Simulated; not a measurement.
# CH2F, HSE06: a self-consistent calculation at fixed positions

Program: an electronic-structure code (development build), plane waves with its own PAW datasets. The system is an isolated atom, molecule or cluster in a periodic box.

## Input

Lengths are in Å, energies in eV and positions fractional. Keys for the starting density, mixing and convergence are left out.

```yaml
crystal:
  lattice:
    - [11.369812, 0.0, 0.0]
    - [0.0, 10.876016, 0.0]
    - [0.0, 0.0, 10.633835]
  atoms:
    - { symbol: C, position: [0.482504787, 0.555764596, 0.466308857], spin: 1.0 }
    - { symbol: H, position: [0.569053187, 0.551865505, 0.428078506], spin: 0.0 }
    - { symbol: F, position: [0.430946813, 0.444235404, 0.440323077], spin: 0.0 }
    - { symbol: H, position: [0.485227147, 0.553638482, 0.571921494], spin: 0.0 }
kpoints:
  mp_grid: { grid: [1, 1, 1], shift: [0, 0, 0] }
magnetization:
  spin_polarized: true
scf:
  occupations: { method: fermi_dirac }
hamiltonian:
  pseudopotentials: { kind: paw }
  xc: hse06
basis:
  ecutwfc: 420
```

## Result

- Free energy: -1088.3252 eV per cell, -272.0813 eV per atom (its zero depends on the PAW datasets)
- Valence electrons: 13
- k-points at the start of the run: 1
- Spin: collinear
- Total spin moment of the cell: about 1.0 μB

Electrons near each atom are the smooth valence density's integral over a sphere (radii in Å: C 1.06, H 0.66, F 0.96). The spheres may overlap, only waves up to 11 Å⁻¹ are summed, and the values aren't ionic charges. The spin moments are the program's own, from other spheres that don't overlap.

| Atom | Electrons | Spin moment, μB |
|---|---|---|
| C 1 | 4.44 | 0.17 |
| H 2 | 0.91 | 0.01 |
| F 3 | 6.83 | 0.09 |
| H 4 | 0.84 | 0.01 |

Long-wave Fourier components of the smooth valence density, as its integral over the cell times exp(-iG·r), in electrons:

| h k l | d, Å | Re | Im |
|---|---|---|---|
| 1 0 0 | 11.370 | -11.9 | -3.10 |
| 0 1 0 | 10.876 | -11.8 | -0.49 |
| 0 0 1 | 10.634 | -11.8 | -3.37 |
| 1 1 0 | 7.859 | 9.86 | 3.15 |
| 1 -1 0 | 7.859 | 11.7 | 2.50 |
| 1 0 1 | 7.766 | 9.86 | 5.84 |
| 1 0 -1 | 7.766 | 11.8 | -0.18 |
| 0 1 1 | 7.603 | 10.2 | 3.50 |
| 0 1 -1 | 7.603 | 11.4 | -2.63 |
| 1 1 1 | 6.320 | -7.59 | -5.22 |
| 1 1 -1 | 6.320 | -10.4 | -0.51 |
| 1 -1 1 | 6.320 | -10.3 | -5.43 |
| 1 -1 -1 | 6.320 | -11.0 | 0.84 |
| 2 0 0 | 5.685 | 8.91 | 5.30 |

This state isn't known to be the ground state.
